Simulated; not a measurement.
# Ho2Au2Ge2, PBE: a self-consistent calculation at fixed positions

Program: an electronic-structure code (development build), plane waves with its own PAW datasets. The cell is a known structure type with other elements put in, then strained and with its atoms displaced. It was generated, and needn't be a real material.

## Input

Lengths are in Å, energies in eV and positions fractional. Keys for the starting density, mixing and convergence are left out.

```yaml
crystal:
  lattice:
    - [4.418782, 0.029657, -0.003177]
    - [-2.183708, 3.877375, -0.047304]
    - [-0.005221, -0.09278, 7.207708]
  atoms:
    - { symbol: Ho, position: [0.968063, 0.969923, 0.971075] }
    - { symbol: Ho, position: [0.005708, 0.033549, 0.471858] }
    - { symbol: Au, position: [0.352308, 0.684329, 0.24288] }
    - { symbol: Au, position: [0.672082, 0.350185, 0.77132] }
    - { symbol: Ge, position: [0.321508, 0.671212, 0.672707] }
    - { symbol: Ge, position: [0.678138, 0.346815, 0.19328] }
kpoints:
  mp_grid: { grid: [5, 5, 3], shift: [0.5, 0.5, 0.0] }
magnetization:
  spin_polarized: false
scf:
  occupations: { method: fermi_dirac }
  lower_state_search: "off"
hamiltonian:
  pseudopotentials: { kind: paw }
  xc: pbe
basis:
  ecutwfc: 420
```

## Result

- Free energy: -57527.0295 eV per cell, -9587.8383 eV per atom (its zero depends on the PAW datasets)
- Energy extrapolated to zero smearing: -57526.3373 eV per cell
- Valence electrons: 108
- k-points at the start of the run: 38
- Spin: not polarised

Electrons near each atom are the smooth valence density's integral over a sphere (radii in Å: Ho 1.40, Au 1.40, Ge 1.40). The spheres may overlap, only waves up to 11 Å⁻¹ are summed, and the values aren't ionic charges.

| Atom | Electrons |
|---|---|
| Ho 1 | 19.00 |
| Ho 2 | 18.98 |
| Au 3 | 18.03 |
| Au 4 | 18.01 |
| Ge 5 | 13.03 |
| Ge 6 | 13.09 |

Long-wave Fourier components of the smooth valence density, as its integral over the cell times exp(-iG·r), in electrons:

| h k l | d, Å | Re | Im |
|---|---|---|---|
| 0 0 1 | 7.206 | 1.55 | -0.71 |
| 0 1 0 | 3.891 | 5.37 | 1.85 |
| 1 0 0 | 3.864 | 6.49 | 3.73 |
| 1 -1 0 | 3.821 | 6.26 | 1.82 |
| 0 0 2 | 3.603 | -12.0 | -2.74 |
| 0 1 -1 | 3.461 | -6.27 | -1.25 |
| 1 0 -1 | 3.425 | 4.43 | 10.1 |
| 1 -1 1 | 3.392 | 7.55 | -10.2 |
| 0 1 1 | 3.388 | 4.17 | -3.45 |
| 1 0 1 | 3.386 | -6.20 | 14.1 |
| 1 -1 -1 | 3.360 | -7.00 | -10.7 |
| 0 1 -2 | 2.678 | 34.4 | -14.8 |
| 1 0 -2 | 2.653 | 44.3 | -13.9 |
| 1 -1 2 | 2.636 | 41.9 | 19.0 |

This state isn't known to be the ground state.
